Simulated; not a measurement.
# Te2NiV2Cl10, a composed functional: a self-consistent calculation at fixed positions

Program: an electronic-structure code (development build), plane waves with its own PAW datasets. The cell is a known structure type with other elements put in, then strained and with its atoms displaced. It was generated, and needn't be a real material.

## Input

Lengths are in Å, energies in eV and positions fractional. Keys for the starting density, mixing and convergence are left out.

```yaml
crystal:
  lattice:
    - [5.982025, 0.092478, -0.027808]
    - [2.572443, 7.657982, -0.238101]
    - [2.831006, -0.315466, 7.958357]
  atoms:
    - { symbol: Te, position: [0.289136, 0.909865, 0.226408] }
    - { symbol: Te, position: [0.74281, 0.078754, 0.766529] }
    - { symbol: Ni, position: [0.989619, 0.484773, 0.99458] }
    - { symbol: V, position: [0.362752, 0.372721, 0.380071] }
    - { symbol: V, position: [0.652655, 0.600031, 0.632326] }
    - { symbol: Cl, position: [0.425939, 0.675002, 0.4372] }
    - { symbol: Cl, position: [0.617743, 0.298729, 0.567223] }
    - { symbol: Cl, position: [0.68341, 0.823481, 0.033482] }
    - { symbol: Cl, position: [0.281229, 0.175913, 0.971955] }
    - { symbol: Cl, position: [0.271205, 0.118737, 0.403578] }
    - { symbol: Cl, position: [0.715103, 0.895174, 0.585683] }
    - { symbol: Cl, position: [0.663801, 0.33782, 0.153785] }
    - { symbol: Cl, position: [0.363055, 0.642939, 0.846025] }
    - { symbol: Cl, position: [0.034169, 0.544281, 0.290434] }
    - { symbol: Cl, position: [0.957143, 0.481542, 0.69029] }
kpoints:
  mp_grid: { grid: [4, 3, 3], shift: [0.5, 0.0, 0.0] }
magnetization:
  spin_polarized: false
scf:
  occupations: { method: fermi_dirac, width: 0.1037 }
  lower_state_search: "off"
hamiltonian:
  pseudopotentials: { kind: paw }
  xc:
    exchange: { pbe: { weight: 1.0, kappa: 0.871, mu: 0.1194 } }
    correlation: pbe
basis:
  ecutwfc: 420
```

## Result

- Free energy: -35908.7550 eV per cell, -2393.9170 eV per atom (its zero depends on the PAW datasets)
- Energy extrapolated to zero smearing: -35908.4514 eV per cell
- Valence electrons: 146
- k-points at the start of the run: 18
- Spin: not polarised

Electrons near each atom are the smooth valence density's integral over a sphere (radii in Å: Te 1.40, Ni 1.38, V 1.40, Cl 1.28). The spheres may overlap, only waves up to 11 Å⁻¹ are summed, and the values aren't ionic charges.

| Atom | Electrons |
|---|---|
| Te 1 | 14.21 |
| Te 2 | 14.13 |
| Ni 3 | 17.05 |
| V 4 | 12.37 |
| V 5 | 12.96 |
| Cl 6 | 6.24 |
| Cl 7 | 6.26 |
| Cl 8 | 6.24 |
| Cl 9 | 6.16 |
| Cl 10 | 6.37 |
| Cl 11 | 6.29 |
| Cl 12 | 6.29 |
| Cl 13 | 6.36 |
| Cl 14 | 6.19 |
| Cl 15 | 6.43 |

Long-wave Fourier components of the smooth valence density, as its integral over the cell times exp(-iG·r), in electrons:

| h k l | d, Å | Re | Im |
|---|---|---|---|
| 0 0 1 | 7.957 | -2.45 | 0.65 |
| 0 1 0 | 7.599 | -19.2 | -2.57 |
| 0 1 -1 | 5.713 | 0.09 | 1.70 |
| 1 0 1 | 5.319 | -14.5 | 1.63 |
| 1 0 0 | 5.316 | -11.1 | 3.62 |
| 0 1 1 | 5.302 | -0.77 | -1.36 |
| 1 1 0 | 5.272 | -16.4 | -4.78 |
| 1 1 1 | 5.103 | -25.8 | -2.37 |
| 0 0 2 | 3.979 | 0.67 | -1.07 |
| 1 1 -1 | 3.918 | -7.52 | -6.09 |
| 1 0 2 | 3.866 | 37.5 | -0.48 |
| 1 -1 1 | 3.865 | -45.0 | 4.31 |
| 1 0 -1 | 3.863 | 56.3 | -3.17 |
| 0 2 0 | 3.800 | 22.9 | 1.03 |

This state isn't known to be the ground state.
